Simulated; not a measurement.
# Ge2Rh2Nd, PBE: a self-consistent calculation at fixed positions

Program: an electronic-structure code (development build), plane waves with its own PAW datasets. The cell is a known structure type with other elements put in, then strained and with its atoms displaced. It was generated, and needn't be a real material.

## Input

Lengths are in Å, energies in eV and positions fractional. Keys for the starting density, mixing and convergence are left out.

```yaml
crystal:
  lattice:
    - [2.109034, 3.622138, -0.000676]
    - [-2.105926, 3.620343, -0.004294]
    - [0.005791, -0.004593, 6.727556]
  atoms:
    - { symbol: Ge, position: [0.313759, 0.323872, 0.281784] }
    - { symbol: Ge, position: [0.682309, 0.646359, 0.733913] }
    - { symbol: Rh, position: [0.353337, 0.298516, 0.64309] }
    - { symbol: Rh, position: [0.675897, 0.657236, 0.371078] }
    - { symbol: Nd, position: [0.99759, 0.982036, 0.984296] }
kpoints:
  mp_grid: { grid: [5, 5, 3], shift: [0.0, 0.5, 0.5] }
magnetization:
  spin_polarized: true
scf:
  occupations: { method: fermi_dirac }
hamiltonian:
  pseudopotentials: { kind: paw }
  xc: pbe
basis:
  ecutwfc: 420
```

## Result

- Free energy: -28729.7652 eV per cell, -5745.9530 eV per atom (its zero depends on the PAW datasets)
- Energy extrapolated to zero smearing: -28729.6745 eV per cell
- Valence electrons: 76
- k-points at the start of the run: 38
- Spin: collinear
- Total spin moment of the cell: about 3.4 μB

Electrons near each atom are the smooth valence density's integral over a sphere (radii in Å: Ge 1.40, Rh 1.40, Nd 1.40). The spheres may overlap, only waves up to 11 Å⁻¹ are summed, and the values aren't ionic charges. The spin moments are the program's own, from other spheres that don't overlap.

| Atom | Electrons | Spin moment, μB |
|---|---|---|
| Ge 1 | 13.23 | 0.00 |
| Ge 2 | 13.32 | 0.00 |
| Rh 3 | 16.37 | 0.00 |
| Rh 4 | 16.33 | 0.01 |
| Nd 5 | 11.54 | 3.21 |

Long-wave Fourier components of the smooth valence density, as its integral over the cell times exp(-iG·r), in electrons:

| h k l | d, Å | Re | Im |
|---|---|---|---|
| 0 0 1 | 6.728 | -12.4 | 2.26 |
| 1 0 0 | 3.644 | -13.4 | 1.24 |
| 0 1 0 | 3.642 | -13.7 | -1.60 |
| 1 1 0 | 3.621 | -17.2 | -0.87 |
| 0 0 2 | 3.364 | -15.5 | 3.72 |
| 0 1 -1 | 3.205 | 16.3 | 1.07 |
| 1 0 1 | 3.205 | 12.1 | -1.60 |
| 1 0 -1 | 3.203 | 19.7 | 0.93 |
| 0 1 1 | 3.200 | 13.3 | 2.87 |
| 1 1 -1 | 3.191 | 14.7 | -0.03 |
| 1 1 1 | 3.187 | 18.4 | 2.57 |
| 0 1 -2 | 2.474 | 25.7 | 4.24 |
| 1 0 2 | 2.473 | 2.69 | 2.53 |
| 1 0 -2 | 2.471 | 23.0 | -0.74 |

This state isn't known to be the ground state. An open f shell has many self-consistent states, and a run often ends in a higher one.
